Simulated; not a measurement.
# GaAg2S4Ba, r2SCAN with spin-orbit coupling: a self-consistent calculation at fixed positions

Program: an electronic-structure code (development build), plane waves with its own PAW datasets. The cell is a known structure type with other elements put in, then strained and with its atoms displaced. It was generated, and needn't be a real material.

## Input

Lengths are in Å, energies in eV and positions fractional. Keys for the starting density, mixing and convergence are left out.

```yaml
crystal:
  lattice:
    - [-3.468911, 3.431265, 4.069986]
    - [3.453192, -3.410312, 4.038752]
    - [3.528012, 3.469413, -4.05214]
  atoms:
    - { symbol: Ga, position: [0.49009, 0.483827, 0.987487] }
    - { symbol: Ag, position: [0.740868, 0.301498, 0.53783] }
    - { symbol: Ag, position: [0.279681, 0.738445, 0.45783] }
    - { symbol: S, position: [0.512524, 0.496559, 0.336] }
    - { symbol: S, position: [0.512682, 0.859203, 0.044495] }
    - { symbol: S, position: [0.140888, 0.14833, 0.649898] }
    - { symbol: S, position: [0.90015, 0.457144, 0.052245] }
    - { symbol: Ba, position: [0.953274, 0.052321, 0.019078] }
kpoints:
  mp_grid: { grid: [4, 4, 4], shift: [0.0, 0.0, 0.5] }
magnetization:
  noncollinear: true
  spin_orbit: true
scf:
  occupations: { method: fermi_dirac }
hamiltonian:
  pseudopotentials: { kind: paw_fr }
  xc: r2scan
basis:
  ecutwfc: 500
```

## Result

- Free energy: -28558.8074 eV per cell, -3569.8509 eV per atom (its zero depends on the PAW datasets)
- Energy extrapolated to zero smearing: -28558.7506 eV per cell
- Valence electrons: 85
- k-points at the start of the run: 32
- Spin: spinor wavefunctions, with every site's spin moment under 0.01 μB

Electrons near each atom are the smooth valence density's integral over a sphere (radii in Å: Ga 1.40, Ag 1.40, S 1.32, Ba 1.40). The spheres may overlap, only waves up to 11 Å⁻¹ are summed, and the values aren't ionic charges.

| Atom | Electrons |
|---|---|
| Ga 1 | 12.48 |
| Ag 2 | 17.97 |
| Ag 3 | 18.04 |
| S 4 | 5.54 |
| S 5 | 5.33 |
| S 6 | 5.33 |
| S 7 | 5.50 |
| Ba 8 | 7.45 |

Long-wave Fourier components of the smooth valence density, as its integral over the cell times exp(-iG·r), in electrons:

| h k l | d, Å | Re | Im |
|---|---|---|---|
| 1 0 -1 | 5.301 | 2.31 | 0.35 |
| 0 1 0 | 5.280 | -14.6 | -3.96 |
| 1 0 0 | 5.269 | -11.3 | 1.35 |
| 0 1 -1 | 5.241 | -10.6 | -3.69 |
| 0 0 1 | 4.949 | -10.1 | -3.26 |
| 1 -1 0 | 4.866 | -12.1 | 3.28 |
| 1 1 -1 | 4.054 | -20.8 | 6.56 |
| 1 -1 -1 | 3.490 | 27.7 | 3.23 |
| 1 -1 1 | 3.450 | 32.5 | 7.47 |
| 1 1 0 | 3.138 | 36.6 | -10.8 |
| 1 1 -2 | 3.135 | 36.6 | -12.2 |
| 2 0 -1 | 3.125 | 34.4 | 7.52 |
| 0 2 -1 | 3.105 | 34.1 | 1.85 |
| 1 0 -2 | 2.926 | -19.3 | 9.45 |

This state isn't known to be the ground state.
